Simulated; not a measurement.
# Te4Cr3, LDA with spin-orbit coupling: a self-consistent calculation at fixed positions

Program: an electronic-structure code (development build), plane waves with its own PAW datasets. The cell is a known structure type with other elements put in, at an estimated volume. It was generated, and needn't be a real material.

## Input

Lengths are in Å, energies in eV and positions fractional. Keys for the starting density, mixing and convergence are left out.

```yaml
crystal:
  lattice:
    - [0.0, 3.8972724, 0.0]
    - [6.80407681, 0.0, 0.0]
    - [-3.21739212, 1.94863569, -6.33306676]
  atoms:
    - { symbol: Te, position: [0.866, 0.47, 0.268] }
    - { symbol: Te, position: [0.134, 0.53, 0.732] }
    - { symbol: Cr, position: [0.24, 0.782, 0.52], spin: 3, spin_axis: [-0.04439, -0.17759, 0.9831] }
    - { symbol: Cr, position: [0.76, 0.218, 0.48], spin: 3, spin_axis: [-0.04439, -0.17759, 0.9831] }
    - { symbol: Te, position: [0.379, 0.95, 0.242] }
    - { symbol: Te, position: [0.621, 0.05, 0.758] }
    - { symbol: Cr, position: [0.5, 0.5, 0.0], spin: 3, spin_axis: [-0.04439, -0.17759, 0.9831] }
kpoints:
  mp_grid: { grid: [5, 3, 3], shift: [0.0, 0.5, 0.5] }
magnetization:
  noncollinear: true
  spin_orbit: true
scf:
  occupations: { method: fermi_dirac }
hamiltonian:
  pseudopotentials: { kind: paw_fr }
  xc: lda
basis:
  ecutwfc: 420
```

## Result

- Free energy: -37288.4409 eV per cell, -5326.9201 eV per atom (its zero depends on the PAW datasets)
- Energy extrapolated to zero smearing: -37288.3863 eV per cell
- Valence electrons: 106
- k-points at the start of the run: 23
- Spin: spinor wavefunctions
- Total spin moment of the cell: about (2.6, -9.3, 0.4) μB

Electrons near each atom are the smooth valence density's integral over a sphere (radii in Å: Te 1.40, Cr 1.40). The spheres may overlap, only waves up to 11 Å⁻¹ are summed, and the values aren't ionic charges. The spin moments are the program's own, under a smooth weight round each atom that overlaps its neighbours', so an atom can show some of a neighbour's spin and they needn't add up to the total.

| Atom | Electrons | Spin moment (x, y, z), μB |
|---|---|---|
| Te 1 | 14.20 | -0.01, 0.04, 0.00 |
| Te 2 | 14.20 | -0.01, 0.04, 0.00 |
| Cr 3 | 13.22 | 0.75, -2.72, 0.12 |
| Cr 4 | 13.22 | 0.75, -2.72, 0.12 |
| Te 5 | 14.22 | -0.01, 0.05, 0.00 |
| Te 6 | 14.22 | -0.01, 0.05, 0.00 |
| Cr 7 | 13.14 | 0.78, -2.84, 0.13 |

Long-wave Fourier components of the smooth valence density, as its integral over the cell times exp(-iG·r), in electrons:

| h k l | d, Å | Re | Im |
|---|---|---|---|
| 0 0 1 | 6.333 | -14.1 | 0.00 |
| 0 1 0 | 6.066 | -8.27 | 0.00 |
| 0 1 -1 | 5.920 | -13.3 | 0.00 |
| 1 0 0 | 3.725 | -10.5 | 0.00 |
| 1 0 1 | 3.725 | -10.5 | 0.00 |
| 0 1 1 | 3.635 | -11.1 | 0.00 |
| 0 1 -2 | 3.541 | -12.6 | 0.00 |
| 0 2 -1 | 3.401 | 8.42 | 0.00 |
| 1 1 0 | 3.381 | 9.54 | 0.00 |
| 1 -1 1 | 3.381 | 9.54 | 0.00 |
| 0 0 2 | 3.167 | -10.2 | 0.00 |
| 0 2 0 | 3.033 | 25.1 | 0.00 |
| 1 -1 0 | 3.001 | -40.6 | 0.00 |
| 1 1 1 | 3.001 | -40.6 | 0.00 |

This state isn't known to be the ground state.
